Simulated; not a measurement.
# Cu2Ga2S4, r2SCAN: a self-consistent calculation at fixed positions

Program: an electronic-structure code (development build), plane waves with its own PAW datasets. The cell is strained, with displaced atoms. It was generated, and needn't be a real material. It carries a charge of +1 e.

## Input

Lengths are in Å, energies in eV and positions fractional. Keys for the starting density, mixing and convergence are left out.

```yaml
crystal:
  lattice:
    - [0.013785, 5.299798, 0.049654]
    - [5.510682, 0.013785, 0.15975]
    - [2.605797, 2.608167, -5.067663]
  atoms:
    - { symbol: Cu, position: [0.026268, 0.958539, 0.033981] }
    - { symbol: Cu, position: [0.763383, 0.216766, 0.486588] }
    - { symbol: Ga, position: [0.50083, 0.538612, 0.968968] }
    - { symbol: Ga, position: [0.260931, 0.736513, 0.51435] }
    - { symbol: S, position: [0.380272, 0.417313, 0.744644] }
    - { symbol: S, position: [0.618669, 0.127375, 0.260843] }
    - { symbol: S, position: [0.837215, 0.804523, 0.78138] }
    - { symbol: S, position: [0.109061, 0.609712, 0.304795] }
kpoints:
  mp_grid: { grid: [4, 4, 4], shift: [0.5, 0.5, 0.5] }
magnetization:
  spin_polarized: true
scf:
  occupations: { method: gaussian, width: 0.0803 }
hamiltonian:
  pseudopotentials: { kind: paw }
  xc: r2scan
total_charge: 1
basis:
  ecutwfc: 500
```

## Result

- Free energy: -24476.4488 eV per cell, -3059.5561 eV per atom (its zero depends on the PAW datasets)
- Energy extrapolated to zero smearing: -24476.4423 eV per cell
- Valence electrons: 87
- k-points at the start of the run: 32
- Spin: collinear
- Total spin moment of the cell: about -1.0 μB

Electrons near each atom are the smooth valence density's integral over a sphere (radii in Å: Cu 1.40, Ga 1.40, S 1.32). The spheres may overlap, only waves up to 11 Å⁻¹ are summed, and the values aren't ionic charges. The spin moments are the program's own, from other spheres that don't overlap.

| Atom | Electrons | Spin moment, μB |
|---|---|---|
| Cu 1 | 18.33 | -0.26 |
| Cu 2 | 18.58 | -0.26 |
| Ga 3 | 12.75 | 0.00 |
| Ga 4 | 12.59 | 0.00 |
| S 5 | 5.63 | -0.04 |
| S 6 | 5.44 | -0.10 |
| S 7 | 5.69 | -0.05 |
| S 8 | 5.53 | -0.05 |

Long-wave Fourier components of the smooth valence density, as the integral over the cell of the density times exp(-iG·r), in electrons:

| h k l | d, Å | Re | Im |
|---|---|---|---|
| 0 0 1 | 5.165 | -1.60 | -1.76 |
| 0 1 0 | 4.981 | 5.60 | 3.00 |
| 1 0 0 | 4.751 | 5.68 | 4.23 |
| 0 1 1 | 4.742 | 0.02 | 4.48 |
| 1 0 1 | 4.680 | 6.02 | -13.7 |
| 1 1 1 | 3.825 | 0.71 | -6.44 |
| 1 -1 0 | 3.809 | -1.02 | 1.85 |
| 1 1 0 | 3.157 | 46.1 | 11.8 |
| 1 -1 1 | 3.107 | 44.8 | 0.44 |
| 1 -1 -1 | 3.026 | 47.7 | -19.1 |
| 0 1 -1 | 3.000 | 6.76 | 17.6 |
| 1 1 2 | 2.997 | 44.0 | -10.7 |
| 1 0 -1 | 2.912 | 3.15 | -1.32 |
| 1 0 2 | 2.863 | 0.98 | -4.74 |

This state isn't known to be the ground state.
